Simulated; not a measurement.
# N2H8Cl2O4, r2SCAN: a self-consistent calculation at fixed positions

Program: an electronic-structure code (development build), plane waves with its own PAW datasets. The cell is disordered. It was generated, and needn't be a real material.

## Input

Lengths are in Å, energies in eV and positions fractional. Keys for the starting density, mixing and convergence are left out.

```yaml
crystal:
  lattice:
    - [5.050086, 0.869453, -0.46159]
    - [-0.262633, 5.965997, -1.010921]
    - [0.17226, 0.109716, 5.604991]
  atoms:
    - { symbol: "N", position: [0.962058, 0.171242, 0.83945] }
    - { symbol: "N", position: [0.358172, 0.011108, 0.616591] }
    - { symbol: H, position: [0.805867, 0.510279, 0.91661] }
    - { symbol: H, position: [0.313891, 0.91796, 0.993446] }
    - { symbol: H, position: [0.631772, 0.749004, 0.461162] }
    - { symbol: H, position: [0.602512, 0.756946, 0.885077] }
    - { symbol: H, position: [0.199209, 0.401589, 0.016122] }
    - { symbol: H, position: [0.521344, 0.921362, 0.246928] }
    - { symbol: H, position: [0.170184, 0.672873, 0.948791] }
    - { symbol: H, position: [0.043728, 0.377646, 0.521265] }
    - { symbol: Cl, position: [0.947404, 0.035363, 0.28388] }
    - { symbol: Cl, position: [0.562346, 0.393493, 0.558594] }
    - { symbol: O, position: [0.5355, 0.177552, 0.998396] }
    - { symbol: O, position: [0.974989, 0.785746, 0.654994] }
    - { symbol: O, position: [0.947959, 0.584389, 0.263084] }
    - { symbol: O, position: [0.500662, 0.577027, 0.146429] }
kpoints:
  mp_grid: { grid: [4, 3, 3], shift: [0.5, 0.5, 0.5] }
magnetization:
  spin_polarized: false
scf:
  occupations: { method: gaussian, width: 0.0137 }
  lower_state_search: "off"
hamiltonian:
  pseudopotentials: { kind: paw }
  xc: r2scan
basis:
  ecutwfc: 500
```

## Result

- Free energy: -5294.3334 eV per cell, -330.8958 eV per atom (its zero depends on the PAW datasets)
- Energy extrapolated to zero smearing: -5294.3331 eV per cell
- Valence electrons: 56
- k-points at the start of the run: 18
- Spin: not polarised

Electrons near each atom are the smooth valence density's integral over a sphere (radii in Å: N 1.02, H 0.66, Cl 1.28, O 0.95). The spheres may overlap, only waves up to 11 Å⁻¹ are summed, and the values aren't ionic charges.

| Atom | Electrons |
|---|---|
| N 1 | 4.02 |
| N 2 | 4.02 |
| H 3 | 0.35 |
| H 4 | 0.37 |
| H 5 | 0.33 |
| H 6 | 0.35 |
| H 7 | 0.34 |
| H 8 | 0.36 |
| H 9 | 0.36 |
| H 10 | 0.31 |
| Cl 11 | 5.91 |
| Cl 12 | 5.94 |
| O 13 | 5.17 |
| O 14 | 5.17 |
| O 15 | 5.20 |
| O 16 | 5.19 |

Long-wave Fourier components of the smooth valence density, as its integral over the cell times exp(-iG·r), in electrons:

| h k l | d, Å | Re | Im |
|---|---|---|---|
| 0 1 0 | 5.937 | 0.62 | -1.15 |
| 0 0 1 | 5.543 | -0.10 | -1.94 |
| 1 0 0 | 5.092 | 0.77 | 4.85 |
| 0 1 -1 | 4.375 | -3.81 | -10.1 |
| 1 1 0 | 4.145 | 5.66 | 2.99 |
| 1 0 -1 | 3.819 | -7.11 | 0.45 |
| 0 1 1 | 3.791 | 2.68 | 2.31 |
| 1 0 1 | 3.684 | -1.68 | -0.16 |
| 1 -1 0 | 3.635 | 3.35 | -9.22 |
| 1 1 -1 | 3.546 | 0.98 | 0.19 |
| 1 1 1 | 3.131 | -0.14 | -0.07 |
| 1 -1 1 | 3.129 | 1.90 | 4.36 |
| 0 2 0 | 2.968 | 3.06 | -8.65 |
| 1 -1 -1 | 2.957 | -6.02 | 6.88 |

This state isn't known to be the ground state.
